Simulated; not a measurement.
# Zr2Gd2Sn2, HSE06: a self-consistent calculation at fixed positions

Program: an electronic-structure code (development build), plane waves with its own PAW datasets. The cell is a known structure type with other elements put in, at an estimated volume. It was generated, and needn't be a real material.

## Input

Lengths are in Å, energies in eV and positions fractional. Keys for the starting density, mixing and convergence are left out.

```yaml
crystal:
  lattice:
    - [4.315786, 0.0, 0.0]
    - [0.0, 4.315786, 0.0]
    - [0.0, 0.0, 8.149433]
  atoms:
    - { symbol: Zr, position: [0.75, 0.25, 0.0] }
    - { symbol: Zr, position: [0.25, 0.75, 0.0] }
    - { symbol: Gd, position: [0.25, 0.25, 0.651] }
    - { symbol: Gd, position: [0.75, 0.75, 0.349] }
    - { symbol: Sn, position: [0.25, 0.25, 0.244] }
    - { symbol: Sn, position: [0.75, 0.75, 0.756] }
kpoints:
  mp_grid: { grid: [3, 3, 1], shift: [0, 0, 0] }
magnetization:
  spin_polarized: false
scf:
  occupations: { method: gaussian, width: 0.0414 }
hamiltonian:
  pseudopotentials: { kind: paw }
  xc: hse06
basis:
  ecutwfc: 420
```

## Result

The hybrid ran on the mesh above. Its free energy and density were then corrected to a 4×4×3 mesh, by adding the change that a PBE run showed between the two meshes.

- Free energy: -39082.5888 eV per cell, -6513.7648 eV per atom (its zero depends on the PAW datasets)
- Valence electrons: 88
- Spin: not polarised

Electrons near each atom are the smooth valence density's integral over a sphere (radii in Å: Zr 1.40, Gd 1.40, Sn 1.40). The spheres may overlap, only waves up to 11 Å⁻¹ are summed, and the values aren't ionic charges.

| Atom | Electrons |
|---|---|
| Zr 1 | 10.09 |
| Zr 2 | 10.09 |
| Gd 3 | 15.91 |
| Gd 4 | 15.91 |
| Sn 5 | 12.58 |
| Sn 6 | 12.58 |

Long-wave Fourier components of the smooth valence density, as its integral over the cell times exp(-iG·r), in electrons:

| h k l | d, Å | Re | Im |
|---|---|---|---|
| 0 0 1 | 8.149 | 3.38 | 0.00 |
| 0 0 2 | 4.075 | -13.1 | 0.00 |
| 0 1 1 | 3.814 | 0.85 | 0.00 |
| 0 1 -1 | 3.814 | -0.85 | 0.00 |
| 1 0 1 | 3.814 | 0.85 | 0.00 |
| 1 0 -1 | 3.814 | -0.85 | 0.00 |
| 1 1 0 | 3.052 | -26.4 | 0.00 |
| 1 -1 0 | 3.052 | 26.4 | 0.00 |
| 0 1 2 | 2.963 | -20.9 | 0.00 |
| 0 1 -2 | 2.963 | 20.9 | 0.00 |
| 1 0 2 | 2.963 | -20.9 | 0.00 |
| 1 0 -2 | 2.963 | 20.9 | 0.00 |
| 1 1 1 | 2.858 | 22.3 | 0.01 |
| 1 1 -1 | 2.858 | 22.3 | -0.01 |

This state isn't known to be the ground state.
